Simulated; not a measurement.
# O3VCa, a composed functional: a self-consistent calculation at fixed positions

Program: an electronic-structure code (development build), plane waves with its own PAW datasets. The cell is a known structure type with other elements put in, at an estimated volume. It was generated, and needn't be a real material.

## Input

Lengths are in Å, energies in eV and positions fractional. Keys for the starting density, mixing and convergence are left out.

```yaml
crystal:
  lattice:
    - [3.947535, 0.0, 0.0]
    - [0.0, 3.947535, 0.0]
    - [0.0, 0.0, 3.947535]
  atoms:
    - { symbol: O, position: [0.5, 0.5, 0.0], spin: 0.0 }
    - { symbol: O, position: [0.0, 0.5, 0.5], spin: 0.0 }
    - { symbol: O, position: [0.5, 0.0, 0.5], spin: 0.0 }
    - { symbol: V, position: [0.5, 0.5, 0.5], spin: 2.0 }
    - { symbol: Ca, position: [0.0, 0.0, 0.0], spin: 0.0 }
kpoints:
  mp_grid: { grid: [5, 5, 5], shift: [0, 0, 0] }
magnetization:
  spin_polarized: true
scf:
  occupations: { method: fermi_dirac, width: 0.1118 }
hamiltonian:
  pseudopotentials: { kind: paw }
  xc: { exchange: pbe, correlation: pbe, exx: { coeff: 0.387 } }
basis:
  ecutwfc: 420
```

## Result

- Free energy: -6437.1878 eV per cell, -1287.4376 eV per atom (its zero depends on the PAW datasets)
- Energy extrapolated to zero smearing: -6437.1878 eV per cell
- Valence electrons: 41
- k-points at the start of the run: 10
- Spin: collinear
- Total spin moment of the cell: about 1.0 μB

Electrons near each atom are the smooth valence density's integral over a sphere (radii in Å: O 0.95, V 1.40, Ca 1.40). The spheres may overlap, only waves up to 11 Å⁻¹ are summed, and the values aren't ionic charges. The spin moments are the program's own, from other spheres that don't overlap.

| Atom | Electrons | Spin moment, μB |
|---|---|---|
| O 1 | 5.74 | 0.00 |
| O 2 | 5.74 | 0.00 |
| O 3 | 5.74 | 0.00 |
| V 4 | 12.80 | 0.84 |
| Ca 5 | 8.22 | 0.00 |

Long-wave Fourier components of the smooth valence density, as the integral over the cell of the density times exp(-iG·r), in electrons:

| h k l | d, Å | Re | Im |
|---|---|---|---|
| 0 0 1 | 3.947 | -7.94 | 0.00 |
| 0 1 0 | 3.947 | -7.94 | 0.00 |
| 1 0 0 | 3.947 | -7.94 | 0.00 |
| 0 1 1 | 2.791 | 8.43 | 0.00 |
| 0 1 -1 | 2.791 | 8.54 | 0.00 |
| 1 0 1 | 2.791 | 8.43 | 0.00 |
| 1 0 -1 | 2.791 | 8.54 | 0.00 |
| 1 1 0 | 2.791 | 8.43 | 0.00 |
| 1 -1 0 | 2.791 | 8.54 | 0.00 |
| 1 1 1 | 2.279 | 8.69 | 0.00 |
| 1 1 -1 | 2.279 | 8.58 | 0.00 |
| 1 -1 1 | 2.279 | 8.58 | 0.00 |
| 1 -1 -1 | 2.279 | 8.58 | 0.00 |
| 0 0 2 | 1.974 | 17.9 | 0.00 |

This state isn't known to be the ground state. A hybrid can settle in a wrong state on a partly filled d or f shell, so these values are doubtful.
